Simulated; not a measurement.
# Li, a composed functional: a self-consistent calculation at fixed positions

Program: an electronic-structure code (development build), plane waves with its own PAW datasets. The system is an isolated atom, molecule or cluster in a periodic box.

## Input

Lengths are in Å, energies in eV and positions fractional. Keys for the starting density, mixing and convergence are left out.

```yaml
crystal:
  lattice:
    - [9.471974, 0.0, 0.0]
    - [0.0, 9.008587, 0.0]
    - [0.0, 0.0, 10.247278]
  atoms:
    - { symbol: Li, position: [0.862244, 0.604637, 0.859493] }
kpoints:
  mp_grid: { grid: [1, 1, 1], shift: [0.0, 0.0, 0.0] }
magnetization:
  spin_polarized: false
scf:
  occupations: { method: fermi_dirac }
  lower_state_search: "off"
hamiltonian:
  pseudopotentials: { kind: paw }
  xc: { exchange: { slater: 0.88, b88: 0.12 }, correlation: pbe }
basis:
  ecutwfc: 420
```

## Result

- Free energy: -197.7398 eV per cell, -197.7398 eV per atom (its zero depends on the PAW datasets)
- Energy extrapolated to zero smearing: -197.6705 eV per cell
- Valence electrons: 3
- k-points at the start of the run: 1
- Spin: not polarised

Electrons near each atom are the smooth valence density's integral over a sphere (radii in Å: Li 1.40). The spheres may overlap, only waves up to 11 Å⁻¹ are summed, and the values aren't ionic charges.

| Atom | Electrons |
|---|---|
| Li 1 | 2.17 |

Long-wave Fourier components of the smooth valence density, as its integral over the cell times exp(-iG·r), in electrons:

| h k l | d, Å | Re | Im |
|---|---|---|---|
| 0 0 1 | 10.247 | 1.70 | 2.07 |
| 1 0 0 | 9.472 | 1.71 | 2.00 |
| 0 1 0 | 9.009 | -2.05 | 1.58 |
| 1 0 1 | 6.956 | -0.43 | 2.39 |
| 1 0 -1 | 6.956 | 2.42 | -0.04 |
| 0 1 1 | 6.766 | -2.34 | -0.54 |
| 0 1 -1 | 6.766 | -0.07 | 2.40 |
| 1 1 0 | 6.528 | -2.31 | -0.49 |
| 1 -1 0 | 6.528 | -0.11 | -2.36 |
| 1 1 1 | 5.505 | -1.03 | -1.98 |
| 1 1 -1 | 5.505 | -1.74 | 1.39 |
| 1 -1 1 | 5.505 | 1.65 | -1.50 |
| 1 -1 -1 | 5.505 | -1.79 | -1.33 |
| 0 0 2 | 5.124 | -0.42 | 2.14 |

This state isn't known to be the ground state.
